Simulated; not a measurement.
# Ca2Ni2Ge2H2, PBE: a self-consistent calculation at fixed positions

Program: an electronic-structure code (development build), plane waves with its own PAW datasets. The cell is strained, with displaced atoms. It was generated, and needn't be a real material.

## Input

Lengths are in Å, energies in eV and positions fractional. Keys for the starting density, mixing and convergence are left out.

```yaml
crystal:
  lattice:
    - [4.050885, -0.013001, -0.024945]
    - [-0.013001, 4.097056, 0.045236]
    - [-0.048396, 0.087764, 7.686496]
  atoms:
    - { symbol: Ca, position: [0.255301, 0.189703, 0.158824] }
    - { symbol: Ca, position: [0.686927, 0.714527, 0.856935] }
    - { symbol: Ni, position: [0.758515, 0.308573, 0.528281] }
    - { symbol: Ni, position: [0.20829, 0.773429, 0.536487] }
    - { symbol: Ge, position: [0.287098, 0.243974, 0.673104] }
    - { symbol: Ge, position: [0.819095, 0.764818, 0.336765] }
    - { symbol: H, position: [0.780487, 0.279399, 0.001677] }
    - { symbol: H, position: [0.275656, 0.738315, 0.992381] }
kpoints:
  mp_grid: { grid: [5, 5, 3], shift: [0.0, 0.0, 0.5] }
magnetization:
  spin_polarized: false
scf:
  occupations: { method: fermi_dirac }
  lower_state_search: "off"
hamiltonian:
  pseudopotentials: { kind: paw }
  xc: pbe
basis:
  ecutwfc: 420
```

## Result

- Free energy: -23937.6208 eV per cell, -2992.2026 eV per atom (its zero depends on the PAW datasets)
- Energy extrapolated to zero smearing: -23937.5679 eV per cell
- Valence electrons: 86
- k-points at the start of the run: 38
- Spin: not polarised

Electrons near each atom are the smooth valence density's integral over a sphere (radii in Å: Ca 1.40, Ni 1.38, Ge 1.40, H 0.66). The spheres may overlap, only waves up to 11 Å⁻¹ are summed, and the values aren't ionic charges.

| Atom | Electrons |
|---|---|
| Ca 1 | 8.45 |
| Ca 2 | 8.54 |
| Ni 3 | 17.74 |
| Ni 4 | 17.83 |
| Ge 5 | 13.27 |
| Ge 6 | 13.04 |
| H 7 | 0.65 |
| H 8 | 0.67 |

Long-wave Fourier components of the smooth valence density, as its integral over the cell times exp(-iG·r), in electrons:

| h k l | d, Å | Re | Im |
|---|---|---|---|
| 0 0 1 | 7.685 | -34.2 | 6.87 |
| 0 1 0 | 4.096 | -0.99 | 1.19 |
| 1 0 0 | 4.051 | 4.01 | -0.75 |
| 0 0 2 | 3.842 | 13.8 | -10.7 |
| 0 1 1 | 3.649 | 10.2 | -4.66 |
| 1 0 -1 | 3.602 | -15.4 | 6.19 |
| 0 1 -1 | 3.582 | -4.99 | 3.57 |
| 1 0 1 | 3.565 | 0.73 | -7.34 |
| 1 -1 0 | 2.889 | 1.89 | -16.3 |
| 1 1 0 | 2.871 | 0.02 | -2.68 |
| 0 1 2 | 2.834 | -28.2 | 0.36 |
| 1 0 -2 | 2.805 | 29.1 | 1.58 |
| 0 1 -2 | 2.772 | 19.7 | 3.66 |
| 1 0 2 | 2.771 | -21.5 | 4.81 |

This state isn't known to be the ground state.
